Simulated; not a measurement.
# C2BOH5Cl2, PBE: a self-consistent calculation at fixed positions

Program: an electronic-structure code (development build), plane waves with its own PAW datasets. The system is an isolated atom, molecule or cluster in a periodic box.

## Input

Lengths are in Å, energies in eV and positions fractional. Keys for the starting density, mixing and convergence are left out.

```yaml
crystal:
  lattice:
    - [14.508518, 0.0, 0.0]
    - [0.0, 12.56542, 0.0]
    - [0.0, 0.0, 12.402346]
  atoms:
    - { symbol: C, position: [0.382968365, 0.535220083, 0.544981062] }
    - { symbol: C, position: [0.483628818, 0.555096663, 0.502841184] }
    - { symbol: B, position: [0.540297607, 0.450614315, 0.49316506] }
    - { symbol: O, position: [0.627944671, 0.450674519, 0.427377907] }
    - { symbol: H, position: [0.348788219, 0.603234717, 0.551895642] }
    - { symbol: Cl, position: [0.322030103, 0.442932148, 0.459435821] }
    - { symbol: H, position: [0.387335347, 0.500736749, 0.62328262] }
    - { symbol: Cl, position: [0.480560838, 0.628171657, 0.37671738] }
    - { symbol: H, position: [0.51844556, 0.604603496, 0.566432888] }
    - { symbol: H, position: [0.509312399, 0.371828343, 0.530521528] }
    - { symbol: H, position: [0.677969897, 0.472974548, 0.488027696] }
kpoints:
  mp_grid: { grid: [1, 1, 1], shift: [0.0, 0.0, 0.0] }
magnetization:
  spin_polarized: false
scf:
  occupations: { method: fixed }
  lower_state_search: "off"
hamiltonian:
  pseudopotentials: { kind: paw }
  xc: pbe
basis:
  ecutwfc: 420
```

## Result

- Free energy: -3464.0220 eV per cell, -314.9111 eV per atom (its zero depends on the PAW datasets)
- Valence electrons: 36
- k-points at the start of the run: 1
- Spin: not polarised

Electrons near each atom are the smooth valence density's integral over a sphere (radii in Å: C 1.06, B 1.15, O 0.95, H 0.66, Cl 1.28). The spheres may overlap, only waves up to 11 Å⁻¹ are summed, and the values aren't ionic charges.

| Atom | Electrons |
|---|---|
| C 1 | 4.57 |
| C 2 | 4.40 |
| B 3 | 3.57 |
| O 4 | 5.77 |
| H 5 | 1.01 |
| Cl 6 | 6.31 |
| H 7 | 0.91 |
| Cl 8 | 6.29 |
| H 9 | 0.83 |
| H 10 | 0.80 |
| H 11 | 0.79 |

Long-wave Fourier components of the smooth valence density, as its integral over the cell times exp(-iG·r), in electrons:

| h k l | d, Å | Re | Im |
|---|---|---|---|
| 1 0 0 | 14.508 | -27.1 | -5.39 |
| 0 1 0 | 12.565 | -30.8 | 2.21 |
| 0 0 1 | 12.402 | -31.4 | -6.81 |
| 1 1 0 | 9.498 | 24.0 | 0.94 |
| 1 -1 0 | 9.498 | 21.4 | 8.20 |
| 1 0 1 | 9.427 | 24.6 | 10.1 |
| 1 0 -1 | 9.427 | 22.0 | -0.43 |
| 0 1 1 | 8.827 | 28.5 | 4.17 |
| 0 1 -1 | 8.827 | 25.7 | -6.06 |
| 1 1 1 | 7.541 | -24.2 | -5.87 |
| 1 1 -1 | 7.541 | -17.4 | 2.14 |
| 1 -1 1 | 7.541 | -18.3 | -9.98 |
| 1 -1 -1 | 7.541 | -19.4 | -2.90 |
| 2 0 0 | 7.254 | 9.20 | 4.45 |

This state isn't known to be the ground state.
